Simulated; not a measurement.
# In2Fe2F6, PBEsol +U: a self-consistent calculation at fixed positions

Program: an electronic-structure code (development build), plane waves with its own PAW datasets. The cell is a known structure type with other elements put in, at an estimated volume. It was generated, and needn't be a real material.

## Input

Lengths are in Å, energies in eV and positions fractional. Keys for the starting density, mixing and convergence are left out.

```yaml
crystal:
  lattice:
    - [3.504335, 0.0, 0.0]
    - [-1.752167, 3.034846, 0.0]
    - [0.0, 0.0, 12.823947]
  atoms:
    - { symbol: In, position: [0.0, 0.0, 0.0] }
    - { symbol: In, position: [0.0, 0.0, 0.5] }
    - { symbol: Fe, position: [0.66667, 0.33333, 0.25] }
    - { symbol: Fe, position: [0.33333, 0.66667, 0.75] }
    - { symbol: F, position: [0.66667, 0.33333, 0.085] }
    - { symbol: F, position: [0.33333, 0.66667, 0.585] }
    - { symbol: F, position: [0.66667, 0.33333, 0.415] }
    - { symbol: F, position: [0.33333, 0.66667, 0.915] }
    - { symbol: F, position: [0.0, 0.0, 0.25] }
    - { symbol: F, position: [0.0, 0.0, 0.75] }
kpoints:
  mp_grid: { grid: [6, 6, 2], shift: [0.0, 0.0, 0.5] }
magnetization:
  spin_polarized: true
scf:
  occupations: { method: fermi_dirac }
hamiltonian:
  pseudopotentials: { kind: paw }
  xc: pbesol
  hubbard:
    projectors: all-electron-ortho-atomic
    sites: [{ species: Fe, l: d, u_eff: 1.65 }]
    double_counting: amf
basis:
  ecutwfc: 420
```

## Result

- Free energy: -24748.8093 eV per cell, -2474.8809 eV per atom (its zero depends on the PAW datasets)
- Energy extrapolated to zero smearing: -24748.7312 eV per cell
- Valence electrons: 100
- k-points at the start of the run: 36 (the crystal's symmetry wasn't imposed)
- Spin: collinear
- Total spin moment of the cell: about 6.9 μB

Electrons near each atom are the smooth valence density's integral over a sphere (radii in Å: In 1.40, Fe 1.40, F 0.96). The spheres may overlap, only waves up to 11 Å⁻¹ are summed, and the values aren't ionic charges. The spin moments are the program's own, from other spheres that don't overlap.

| Atom | Electrons | Spin moment, μB |
|---|---|---|
| In 1 | 11.45 | -0.03 |
| In 2 | 11.45 | -0.03 |
| Fe 3 | 15.46 | 3.01 |
| Fe 4 | 15.46 | 3.01 |
| F 5 | 6.71 | 0.00 |
| F 6 | 6.71 | 0.00 |
| F 7 | 6.71 | 0.00 |
| F 8 | 6.71 | 0.00 |
| F 9 | 6.73 | 0.10 |
| F 10 | 6.73 | 0.10 |

Long-wave Fourier components of the smooth valence density, as its integral over the cell times exp(-iG·r), in electrons:

| h k l | d, Å | Re | Im |
|---|---|---|---|
| 0 0 2 | 6.412 | -7.20 | 0.00 |
| 0 0 4 | 3.206 | 38.6 | 0.00 |
| 0 1 0 | 3.035 | 3.81 | 0.00 |
| 1 0 0 | 3.035 | 3.74 | 0.00 |
| 1 -1 0 | 3.035 | 3.89 | 0.00 |
| 0 1 1 | 2.953 | -29.1 | 0.00 |
| 0 1 -1 | 2.953 | 29.1 | 0.00 |
| 1 0 1 | 2.953 | 29.2 | 0.00 |
| 1 0 -1 | 2.953 | -29.2 | 0.00 |
| 1 -1 1 | 2.953 | -29.0 | 0.00 |
| 1 -1 -1 | 2.953 | 29.0 | 0.00 |
| 0 1 2 | 2.743 | 9.43 | 0.00 |
| 0 1 -2 | 2.743 | 9.43 | 0.00 |
| 1 0 2 | 2.743 | 9.48 | 0.00 |

This state isn't known to be the ground state.
